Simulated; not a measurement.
# F4Ge4, PBE with spin-orbit coupling: a self-consistent calculation at fixed positions

Program: an electronic-structure code (development build), plane waves with its own PAW datasets. The cell is a known structure type with other elements put in, then strained and with its atoms displaced. It was generated, and needn't be a real material.

## Input

Lengths are in Å, energies in eV and positions fractional. Keys for the starting density, mixing and convergence are left out.

```yaml
crystal:
  lattice:
    - [5.5965, -0.041091, -0.002589]
    - [-0.039856, 5.454231, -0.022825]
    - [-0.001585, -0.01441, 3.433617]
  atoms:
    - { symbol: F, position: [0.202665, 0.028605, 0.290465] }
    - { symbol: F, position: [0.773409, 0.018324, 0.707817] }
    - { symbol: F, position: [0.695956, 0.489711, 0.585152] }
    - { symbol: F, position: [0.356652, 0.540948, 0.239304] }
    - { symbol: Ge, position: [0.542441, 0.236252, 0.280837] }
    - { symbol: Ge, position: [0.436336, 0.857243, 0.802833] }
    - { symbol: Ge, position: [0.034144, 0.322922, 0.704308] }
    - { symbol: Ge, position: [0.950683, 0.621107, 0.20281] }
kpoints:
  mp_grid: { grid: [3, 4, 5], shift: [0.5, 0.5, 0.5] }
magnetization:
  noncollinear: true
  spin_orbit: true
scf:
  occupations: { method: fermi_dirac, width: 0.0175 }
hamiltonian:
  pseudopotentials: { kind: paw_fr }
  xc: pbe
basis:
  ecutwfc: 420
```

## Result

- Free energy: -20407.4688 eV per cell, -2550.9336 eV per atom (its zero depends on the PAW datasets)
- Energy extrapolated to zero smearing: -20407.4666 eV per cell
- Valence electrons: 84
- k-points at the start of the run: 30
- Spin: spinor wavefunctions, with every site's spin moment under 0.01 μB

Electrons near each atom are the smooth valence density's integral over a sphere (radii in Å: F 0.96, Ge 1.40). The spheres may overlap, only waves up to 11 Å⁻¹ are summed, and the values aren't ionic charges.

| Atom | Electrons |
|---|---|
| F 1 | 6.69 |
| F 2 | 6.71 |
| F 3 | 6.80 |
| F 4 | 6.73 |
| Ge 5 | 13.09 |
| Ge 6 | 12.58 |
| Ge 7 | 12.91 |
| Ge 8 | 12.94 |

Long-wave Fourier components of the smooth valence density, as its integral over the cell times exp(-iG·r), in electrons:

| h k l | d, Å | Re | Im |
|---|---|---|---|
| 1 0 0 | 5.596 | -2.63 | 0.80 |
| 0 1 0 | 5.454 | -5.42 | -5.81 |
| 1 -1 0 | 3.935 | -14.3 | -3.64 |
| 1 1 0 | 3.877 | -8.29 | -5.45 |
| 0 0 1 | 3.433 | -5.94 | -3.19 |
| 1 0 -1 | 2.928 | 5.78 | -7.35 |
| 1 0 1 | 2.925 | -6.53 | -2.30 |
| 0 1 -1 | 2.917 | 3.11 | -0.53 |
| 0 1 1 | 2.895 | 1.77 | 18.8 |
| 2 0 0 | 2.798 | 15.9 | 3.86 |
| 0 2 0 | 2.727 | 3.44 | 0.50 |
| 1 -1 1 | 2.594 | -33.8 | -3.14 |
| 1 -1 -1 | 2.580 | 25.3 | 8.11 |
| 1 1 -1 | 2.579 | -26.1 | 6.48 |

This state isn't known to be the ground state.
